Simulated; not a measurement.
# In4Li2Ru2, a composed functional: a self-consistent calculation at fixed positions

Program: an electronic-structure code (development build), plane waves with its own PAW datasets. The cell is strained, with displaced atoms. It was generated, and needn't be a real material.

## Input

Lengths are in Å, energies in eV and positions fractional. Keys for the starting density, mixing and convergence are left out.

```yaml
crystal:
  lattice:
    - [-3.14057, -0.001324, 3.096189]
    - [3.23208, 0.131231, 3.1877]
    - [0.132556, 6.720591, 0.129907]
  atoms:
    - { symbol: In, position: [0.997768, 0.503625, 0.244131] }
    - { symbol: In, position: [0.493427, 0.012717, 0.753494] }
    - { symbol: In, position: [0.0138, 0.508162, 0.747158] }
    - { symbol: In, position: [0.467319, 0.020751, 0.252572] }
    - { symbol: Li, position: [0.033014, 0.012767, 0.003056] }
    - { symbol: Li, position: [0.52226, 0.509782, 0.5064] }
    - { symbol: Ru, position: [0.010573, 0.015557, 0.492684] }
    - { symbol: Ru, position: [0.532552, 0.498813, 0.998912] }
kpoints:
  mp_grid: { grid: [4, 4, 3], shift: [0.0, 0.5, 0.5] }
magnetization:
  spin_polarized: false
scf:
  occupations: { method: fermi_dirac }
  lower_state_search: "off"
hamiltonian:
  pseudopotentials: { kind: paw }
  xc: { exchange: r2scan, correlation: pbe }
basis:
  ecutwfc: 500
```

## Result

- Free energy: -34637.6962 eV per cell, -4329.7120 eV per atom (its zero depends on the PAW datasets)
- Energy extrapolated to zero smearing: -34637.6381 eV per cell
- Valence electrons: 90
- k-points at the start of the run: 24
- Spin: not polarised

Electrons near each atom are the smooth valence density's integral over a sphere (radii in Å: In 1.40, Li 1.40, Ru 1.40). The spheres may overlap, only waves up to 11 Å⁻¹ are summed, and the values aren't ionic charges.

| Atom | Electrons |
|---|---|
| In 1 | 11.62 |
| In 2 | 11.59 |
| In 3 | 11.59 |
| In 4 | 11.64 |
| Li 5 | 2.94 |
| Li 6 | 2.89 |
| Ru 7 | 15.22 |
| Ru 8 | 15.23 |

Long-wave Fourier components of the smooth valence density, as its integral over the cell times exp(-iG·r), in electrons:

| h k l | d, Å | Re | Im |
|---|---|---|---|
| 0 0 1 | 6.712 | 0.30 | -0.51 |
| 0 1 0 | 4.534 | -0.17 | -2.76 |
| 1 0 0 | 4.410 | 0.39 | -1.55 |
| 0 1 1 | 3.860 | -20.1 | 0.05 |
| 1 0 1 | 3.686 | -19.0 | 1.48 |
| 1 0 -1 | 3.686 | -17.8 | 3.37 |
| 0 1 -1 | 3.662 | -17.9 | 1.41 |
| 0 0 2 | 3.356 | -7.79 | 0.62 |
| 1 -1 0 | 3.183 | -7.22 | -5.89 |
| 1 1 0 | 3.139 | -7.75 | -3.75 |
| 1 -1 -1 | 2.922 | 1.66 | -1.68 |
| 1 1 1 | 2.887 | -2.10 | -0.70 |
| 1 -1 1 | 2.833 | -2.39 | -2.99 |
| 1 1 -1 | 2.802 | 1.52 | -0.15 |

This state isn't known to be the ground state.
